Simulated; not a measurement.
# GeCdLi2, r2SCAN: a self-consistent calculation at fixed positions

Program: an electronic-structure code (development build), plane waves with its own PAW datasets. The cell is a known structure type with other elements put in, at an estimated volume, with no exact symmetry. It was generated, and needn't be a real material.

## Input

Lengths are in Å, energies in eV and positions fractional. Keys for the starting density, mixing and convergence are left out.

```yaml
crystal:
  lattice:
    - [-0.13009803, 3.2240979, 3.36886247]
    - [3.22267557, -0.03088737, 3.26965079]
    - [3.21654503, 3.1187567, -0.02475683]
  atoms:
    - { symbol: Ge, position: [0.510149, 0.47857, 0.490761] }
    - { symbol: Cd, position: [0.009616, 0.009808, 0.99585] }
    - { symbol: Li, position: [0.238422, 0.250859, 0.264193] }
    - { symbol: Li, position: [0.759489, 0.718058, 0.756702] }
kpoints:
  mp_grid: { grid: [5, 5, 5], shift: [0.5, 0.0, 0.0] }
magnetization:
  spin_polarized: false
scf:
  occupations: { method: fermi_dirac, width: 0.0265 }
  lower_state_search: "off"
hamiltonian:
  pseudopotentials: { kind: paw }
  xc: r2scan
basis:
  ecutwfc: 500
```

## Result

- Free energy: -12982.2706 eV per cell, -3245.5677 eV per atom (its zero depends on the PAW datasets)
- Energy extrapolated to zero smearing: -12982.2697 eV per cell
- Valence electrons: 40
- k-points at the start of the run: 63
- Spin: not polarised

Electrons near each atom are the smooth valence density's integral over a sphere (radii in Å: Ge 1.40, Cd 1.40, Li 1.40). The spheres may overlap, only waves up to 11 Å⁻¹ are summed, and the values aren't ionic charges.

| Atom | Electrons |
|---|---|
| Ge 1 | 12.75 |
| Cd 2 | 18.71 |
| Li 3 | 2.75 |
| Li 4 | 2.75 |

Long-wave Fourier components of the smooth valence density, as its integral over the cell times exp(-iG·r), in electrons:

| h k l | d, Å | Re | Im |
|---|---|---|---|
| 1 0 0 | 3.900 | 4.78 | -0.23 |
| 0 1 0 | 3.749 | 4.04 | -2.45 |
| 0 0 1 | 3.733 | 4.31 | -0.22 |
| 1 1 1 | 3.699 | 4.65 | -2.84 |
| 1 1 0 | 3.329 | 20.6 | -1.45 |
| 0 1 1 | 3.281 | 20.4 | 1.32 |
| 1 0 1 | 3.184 | 20.2 | -0.31 |
| 1 0 -1 | 2.381 | 22.5 | -1.73 |
| 1 -1 0 | 2.334 | 22.1 | -1.87 |
| 2 1 1 | 2.326 | 22.1 | -1.03 |
| 1 2 1 | 2.295 | 21.5 | 0.82 |
| 0 1 -1 | 2.277 | 21.7 | 0.18 |
| 1 1 2 | 2.239 | 21.4 | 0.65 |
| 2 1 0 | 2.038 | 1.89 | -1.77 |

This state isn't known to be the ground state.
